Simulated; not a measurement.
# AgMgSb, r2SCAN: a self-consistent calculation at fixed positions

Program: an electronic-structure code (development build), plane waves with its own PAW datasets. The cell is a known structure type with other elements put in, at an estimated volume. It was generated, and needn't be a real material.

## Input

Lengths are in Å, energies in eV and positions fractional. Keys for the starting density, mixing and convergence are left out.

```yaml
crystal:
  lattice:
    - [0.0, 3.24956, 3.24956]
    - [3.24956, 0.0, 3.24956]
    - [3.24956, 3.24956, 0.0]
  atoms:
    - { symbol: Ag, position: [0.25, 0.25, 0.25] }
    - { symbol: Mg, position: [0.0, 0.0, 0.0] }
    - { symbol: Sb, position: [0.5, 0.5, 0.5] }
kpoints:
  mp_grid: { grid: [5, 5, 5], shift: [0.0, 0.0, 0.0] }
magnetization:
  spin_polarized: false
scf:
  occupations: { method: fermi_dirac }
  lower_state_search: "off"
hamiltonian:
  pseudopotentials: { kind: paw }
  xc: r2scan
basis:
  ecutwfc: 500
```

## Result

- Free energy: -16030.2302 eV per cell, -5343.4101 eV per atom (its zero depends on the PAW datasets)
- Energy extrapolated to zero smearing: -16030.2211 eV per cell
- Valence electrons: 44
- k-points at the start of the run: 10
- Spin: not polarised

Electrons near each atom are the smooth valence density's integral over a sphere (radii in Å: Ag 1.40, Mg 1.40, Sb 1.40). The spheres may overlap, only waves up to 11 Å⁻¹ are summed, and the values aren't ionic charges.

| Atom | Electrons |
|---|---|
| Ag 1 | 18.26 |
| Mg 2 | 8.79 |
| Sb 3 | 13.19 |

Long-wave Fourier components of the smooth valence density, as the integral over the cell of the density times exp(-iG·r), in electrons:

| h k l | d, Å | Re | Im |
|---|---|---|---|
| 0 1 0 | 3.752 | -2.79 | -14.5 |
| 1 0 0 | 3.752 | -2.79 | -14.5 |
| 0 0 1 | 3.752 | -2.79 | -14.5 |
| 1 1 1 | 3.752 | -2.79 | 14.5 |
| 1 1 0 | 3.250 | 3.41 | 0.00 |
| 0 1 1 | 3.250 | 3.41 | 0.00 |
| 1 0 1 | 3.250 | 3.41 | 0.00 |
| 0 1 -1 | 2.298 | 22.9 | 0.00 |
| 1 0 -1 | 2.298 | 22.9 | 0.00 |
| 1 2 1 | 2.298 | 22.9 | 0.00 |
| 1 -1 0 | 2.298 | 22.9 | 0.00 |
| 2 1 1 | 2.298 | 22.9 | 0.00 |
| 1 1 2 | 2.298 | 22.9 | 0.00 |
| 1 2 0 | 1.960 | 0.02 | 8.03 |

This state isn't known to be the ground state.
